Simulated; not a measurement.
# Tb4Mn4Si4, r2SCAN: a self-consistent calculation at fixed positions

Program: an electronic-structure code (development build), plane waves with its own PAW datasets. The cell is a crystal's, with a point defect. It was generated, and needn't be a real material.

## Input

Lengths are in Å, energies in eV and positions fractional. Keys for the starting density, mixing and convergence are left out.

```yaml
crystal:
  lattice:
    - [6.982642, 0.01348, 0.048157]
    - [0.007877, 3.805406, -0.051737]
    - [0.05492, -0.100966, 8.173457]
  atoms:
    - { symbol: Tb, position: [0.023981, 0.246114, 0.683497] }
    - { symbol: Mn, position: [0.482677, 0.734999, 0.180871] }
    - { symbol: Tb, position: [0.514219, 0.248947, 0.821206] }
    - { symbol: Tb, position: [0.983564, 0.744776, 0.318349] }
    - { symbol: Mn, position: [0.141984, 0.243689, 0.060839] }
    - { symbol: Mn, position: [0.371056, 0.750215, 0.562632] }
    - { symbol: Tb, position: [0.643388, 0.246439, 0.437123] }
    - { symbol: Mn, position: [0.859689, 0.756894, 0.937563] }
    - { symbol: Si, position: [0.282428, 0.264501, 0.377596] }
    - { symbol: Si, position: [0.221051, 0.766041, 0.884361] }
    - { symbol: Si, position: [0.775008, 0.225917, 0.109099] }
    - { symbol: Si, position: [0.722303, 0.752646, 0.616968] }
kpoints:
  mp_grid: { grid: [3, 5, 3], shift: [0.0, 0.5, 0.5] }
magnetization:
  spin_polarized: false
scf:
  occupations: { method: gaussian, width: 0.0856 }
  lower_state_search: standard
hamiltonian:
  pseudopotentials: { kind: paw }
  xc: r2scan
basis:
  ecutwfc: 500
```

## Result

- Free energy: -57974.4868 eV per cell, -4831.2072 eV per atom (its zero depends on the PAW datasets)
- Energy extrapolated to zero smearing: -57974.4528 eV per cell
- Valence electrons: 152
- k-points at the start of the run: 23
- Spin: not polarised

Electrons near each atom are the smooth valence density's integral over a sphere (radii in Å: Tb 1.40, Mn 1.40, Si 1.40). The spheres may overlap, only waves up to 11 Å⁻¹ are summed, and the values aren't ionic charges.

| Atom | Electrons |
|---|---|
| Tb 1 | 16.91 |
| Mn 2 | 14.04 |
| Tb 3 | 16.89 |
| Tb 4 | 16.93 |
| Mn 5 | 14.45 |
| Mn 6 | 14.57 |
| Tb 7 | 17.35 |
| Mn 8 | 14.52 |
| Si 9 | 3.48 |
| Si 10 | 3.54 |
| Si 11 | 3.51 |
| Si 12 | 3.84 |

Long-wave Fourier components of the smooth valence density, as the integral over the cell of the density times exp(-iG·r), in electrons:

| h k l | d, Å | Re | Im |
|---|---|---|---|
| 0 0 1 | 8.171 | -3.66 | 1.88 |
| 1 0 0 | 6.982 | 0.20 | 2.44 |
| 1 0 1 | 5.344 | 10.9 | -4.22 |
| 1 0 -1 | 5.272 | 7.68 | -0.73 |
| 0 0 2 | 4.085 | 1.59 | 3.56 |
| 0 1 0 | 3.804 | 0.53 | -3.44 |
| 1 0 2 | 3.547 | -26.0 | 0.65 |
| 1 0 -2 | 3.505 | 20.7 | 3.08 |
| 2 0 0 | 3.491 | 34.6 | -2.36 |
| 0 1 -1 | 3.484 | -22.5 | -1.45 |
| 0 1 1 | 3.415 | 23.6 | 1.97 |
| 1 1 0 | 3.347 | 1.10 | 2.40 |
| 1 -1 0 | 3.335 | 1.60 | -1.33 |
| 2 0 1 | 3.226 | -7.00 | 3.32 |

This state isn't known to be the ground state. Spin polarisation was switched off, and a magnetic state may lie much lower.
